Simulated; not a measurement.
# F6CdSn, r2SCAN: a self-consistent calculation at fixed positions

Program: an electronic-structure code (development build), plane waves with its own PAW datasets. The cell is strained, with displaced atoms. It was generated, and needn't be a real material.

## Input

Lengths are in Å, energies in eV and positions fractional. Keys for the starting density, mixing and convergence are left out.

```yaml
crystal:
  lattice:
    - [5.255418, 0.039696, -0.042525]
    - [-2.593331, 4.678914, -0.089744]
    - [-0.061115, -3.247635, 4.887149]
  atoms:
    - { symbol: F, position: [0.418825, 0.203126, 0.228713] }
    - { symbol: F, position: [0.023914, 0.438957, 0.236425] }
    - { symbol: F, position: [0.782418, 0.815419, 0.244918] }
    - { symbol: F, position: [0.609808, 0.811872, 0.78316] }
    - { symbol: F, position: [0.969687, 0.594413, 0.72886] }
    - { symbol: F, position: [0.195407, 0.165187, 0.724645] }
    - { symbol: Cd, position: [0.508827, 0.051875, 0.545697] }
    - { symbol: Sn, position: [0.036794, 0.998663, 0.011334] }
kpoints:
  mp_grid: { grid: [4, 5, 4], shift: [0.0, 0.5, 0.0] }
magnetization:
  spin_polarized: false
scf:
  occupations: { method: fermi_dirac }
  lower_state_search: "off"
hamiltonian:
  pseudopotentials: { kind: paw }
  xc: r2scan
basis:
  ecutwfc: 500
```

## Result

- Free energy: -19166.7379 eV per cell, -2395.8422 eV per atom (its zero depends on the PAW datasets)
- Energy extrapolated to zero smearing: -19166.7379 eV per cell
- Valence electrons: 76
- k-points at the start of the run: 42
- Spin: not polarised

Electrons near each atom are the smooth valence density's integral over a sphere (radii in Å: F 0.96, Cd 1.40, Sn 1.40). The spheres may overlap, only waves up to 11 Å⁻¹ are summed, and the values aren't ionic charges.

| Atom | Electrons |
|---|---|
| F 1 | 6.80 |
| F 2 | 6.68 |
| F 3 | 6.67 |
| F 4 | 6.71 |
| F 5 | 6.82 |
| F 6 | 6.69 |
| Cd 7 | 18.32 |
| Sn 8 | 12.93 |

Long-wave Fourier components of the smooth valence density, as the integral over the cell of the density times exp(-iG·r), in electrons:

| h k l | d, Å | Re | Im |
|---|---|---|---|
| 0 0 1 | 4.809 | -4.28 | 3.73 |
| 0 1 -1 | 4.527 | 0.96 | 0.35 |
| 1 0 0 | 4.348 | -0.71 | 0.05 |
| 1 -1 0 | 4.334 | 0.14 | -7.81 |
| 1 0 -1 | 3.953 | 19.2 | 2.00 |
| 1 -1 1 | 3.870 | 22.3 | -0.20 |
| 0 1 0 | 3.852 | 22.7 | -3.48 |
| 0 1 -2 | 2.928 | 25.8 | 1.97 |
| 1 -1 -1 | 2.815 | 19.9 | 5.65 |
| 1 0 1 | 2.792 | 19.7 | -4.25 |
| 1 1 -1 | 2.706 | 9.28 | -2.45 |
| 1 -2 1 | 2.672 | 2.31 | -2.05 |
| 2 -1 0 | 2.627 | 4.70 | -0.56 |
| 1 0 -2 | 2.488 | -4.91 | -4.51 |

This state isn't known to be the ground state.
